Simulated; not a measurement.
# Ru2Si2Gd2Sn2Sb2, PBE: a self-consistent calculation at fixed positions

Program: an electronic-structure code (development build), plane waves with its own PAW datasets. The cell is a stack of two films. It was generated, and needn't be a real material.

## Input

Lengths are in Å, energies in eV and positions fractional. Keys for the starting density, mixing and convergence are left out.

```yaml
crystal:
  lattice:
    - [4.314915, 0.000484, -0.021599]
    - [-0.000723, -6.408033, -0.001152]
    - [-0.046378, 0.001655, 9.198631]
  atoms:
    - { symbol: Ru, position: [0.749186, 0.982258, 0.3169] }
    - { symbol: Ru, position: [0.228229, 0.984701, 0.105284] }
    - { symbol: Si, position: [0.274854, 0.142538, 0.36402] }
    - { symbol: Si, position: [0.743065, 0.78424, 0.118011] }
    - { symbol: Gd, position: [0.221629, 0.673606, 0.345432] }
    - { symbol: Gd, position: [0.751477, 0.299473, 0.113974] }
    - { symbol: Sn, position: [0.261254, 0.513458, 0.631613] }
    - { symbol: Sn, position: [0.745058, 0.024875, 0.883134] }
    - { symbol: Sb, position: [0.239537, 0.97134, 0.646545] }
    - { symbol: Sb, position: [0.748793, 0.491994, 0.847172] }
kpoints:
  mp_grid: { grid: [4, 3, 2], shift: [0.0, 0.0, 0.0] }
magnetization:
  spin_polarized: false
scf:
  occupations: { method: fermi_dirac }
  lower_state_search: "off"
hamiltonian:
  pseudopotentials: { kind: paw }
  xc: pbe
basis:
  ecutwfc: 420
```

## Result

- Free energy: -56696.9424 eV per cell, -5669.6942 eV per atom (its zero depends on the PAW datasets)
- Energy extrapolated to zero smearing: -56696.0937 eV per cell
- Valence electrons: 134
- k-points at the start of the run: 14
- Spin: not polarised

Electrons near each atom are the smooth valence density's integral over a sphere (radii in Å: Ru 1.40, Si 1.40, Gd 1.40, Sn 1.40, Sb 1.40). The spheres may overlap, only waves up to 11 Å⁻¹ are summed, and the values aren't ionic charges.

| Atom | Electrons |
|---|---|
| Ru 1 | 15.45 |
| Ru 2 | 15.19 |
| Si 3 | 3.45 |
| Si 4 | 3.74 |
| Gd 5 | 15.96 |
| Gd 6 | 16.09 |
| Sn 7 | 12.26 |
| Sn 8 | 12.34 |
| Sb 9 | 13.01 |
| Sb 10 | 13.16 |

Long-wave Fourier components of the smooth valence density, as its integral over the cell times exp(-iG·r), in electrons:

| h k l | d, Å | Re | Im |
|---|---|---|---|
| 0 0 1 | 9.198 | 9.65 | -12.0 |
| 0 1 0 | 6.408 | 18.7 | 3.33 |
| 0 1 -1 | 5.259 | 3.39 | -2.88 |
| 0 1 1 | 5.257 | 9.76 | -32.7 |
| 0 0 2 | 4.599 | -15.4 | -3.99 |
| 1 0 0 | 4.315 | 3.31 | 0.48 |
| 1 0 -1 | 3.921 | -1.81 | 34.8 |
| 1 0 1 | 3.891 | 1.89 | 29.0 |
| 0 1 -2 | 3.737 | 13.1 | -2.37 |
| 0 1 2 | 3.736 | -15.0 | -10.6 |
| 1 -1 0 | 3.579 | -22.2 | -2.48 |
| 1 1 0 | 3.579 | 25.0 | 1.88 |
| 1 -1 -1 | 3.345 | -8.85 | -26.4 |
| 1 1 -1 | 3.345 | -5.16 | -8.73 |

This state isn't known to be the ground state.
